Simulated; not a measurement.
# Pr3Ge4Li4, a composed functional: a self-consistent calculation at fixed positions

Program: an electronic-structure code (development build), plane waves with its own PAW datasets. The cell is strained, with displaced atoms. It was generated, and needn't be a real material.

## Input

Lengths are in Å, energies in eV and positions fractional. Keys for the starting density, mixing and convergence are left out.

```yaml
crystal:
  lattice:
    - [-0.061443, 6.686535, -0.018628]
    - [4.30166, -0.039879, -0.076098]
    - [2.246342, 3.343384, -7.411261]
  atoms:
    - { symbol: Pr, position: [0.998057, 0.007093, 0.000549] }
    - { symbol: Pr, position: [0.358753, 0.85695, 0.263201] }
    - { symbol: Pr, position: [0.635526, 0.132509, 0.739294] }
    - { symbol: Ge, position: [0.687034, 0.514386, 0.996602] }
    - { symbol: Ge, position: [0.314885, 0.512998, 0.009473] }
    - { symbol: Ge, position: [0.200308, 0.200777, 0.577719] }
    - { symbol: Ge, position: [0.784955, 0.785742, 0.424199] }
    - { symbol: Li, position: [0.637973, 0.319689, 0.347871] }
    - { symbol: Li, position: [0.028416, 0.330349, 0.341702] }
    - { symbol: Li, position: [0.361253, 0.664152, 0.652051] }
    - { symbol: Li, position: [0.994357, 0.653284, 0.656626] }
kpoints:
  mp_grid: { grid: [3, 5, 3], shift: [0.0, 0.5, 0.5] }
magnetization:
  spin_polarized: false
scf:
  occupations: { method: fermi_dirac }
  lower_state_search: "off"
hamiltonian:
  pseudopotentials: { kind: paw }
  xc: { exchange: rpbe, correlation: pbe }
basis:
  ecutwfc: 420
```

## Result

- Free energy: -38862.8794 eV per cell, -3532.9890 eV per atom (its zero depends on the PAW datasets)
- Energy extrapolated to zero smearing: -38862.2186 eV per cell
- Valence electrons: 107
- k-points at the start of the run: 23
- Spin: not polarised

Electrons near each atom are the smooth valence density's integral over a sphere (radii in Å: Pr 1.40, Ge 1.40, Li 1.40). The spheres may overlap, only waves up to 11 Å⁻¹ are summed, and the values aren't ionic charges.

| Atom | Electrons |
|---|---|
| Pr 1 | 10.42 |
| Pr 2 | 10.45 |
| Pr 3 | 10.44 |
| Ge 4 | 13.12 |
| Ge 5 | 13.13 |
| Ge 6 | 13.02 |
| Ge 7 | 12.99 |
| Li 8 | 2.99 |
| Li 9 | 3.08 |
| Li 10 | 2.99 |
| Li 11 | 3.06 |

Long-wave Fourier components of the smooth valence density, as its integral over the cell times exp(-iG·r), in electrons:

| h k l | d, Å | Re | Im |
|---|---|---|---|
| 0 0 1 | 7.360 | 6.22 | -0.41 |
| 1 0 1 | 6.101 | -7.91 | 0.67 |
| 1 0 0 | 6.074 | -4.40 | -0.12 |
| 0 1 1 | 4.166 | -2.07 | 2.27 |
| 0 1 0 | 4.089 | -2.71 | 1.97 |
| 1 0 2 | 3.967 | -8.97 | 0.10 |
| 1 0 -1 | 3.945 | -6.04 | -0.30 |
| 0 0 2 | 3.680 | 23.8 | -0.83 |
| 1 -1 0 | 3.647 | 19.6 | 1.70 |
| 1 1 1 | 3.586 | 20.4 | -0.15 |
| 2 0 1 | 3.343 | 20.4 | 3.12 |
| 1 -1 -1 | 3.303 | -1.81 | 0.99 |
| 0 1 2 | 3.291 | -28.6 | 2.09 |
| 1 1 2 | 3.265 | -1.44 | -3.04 |

This state isn't known to be the ground state.
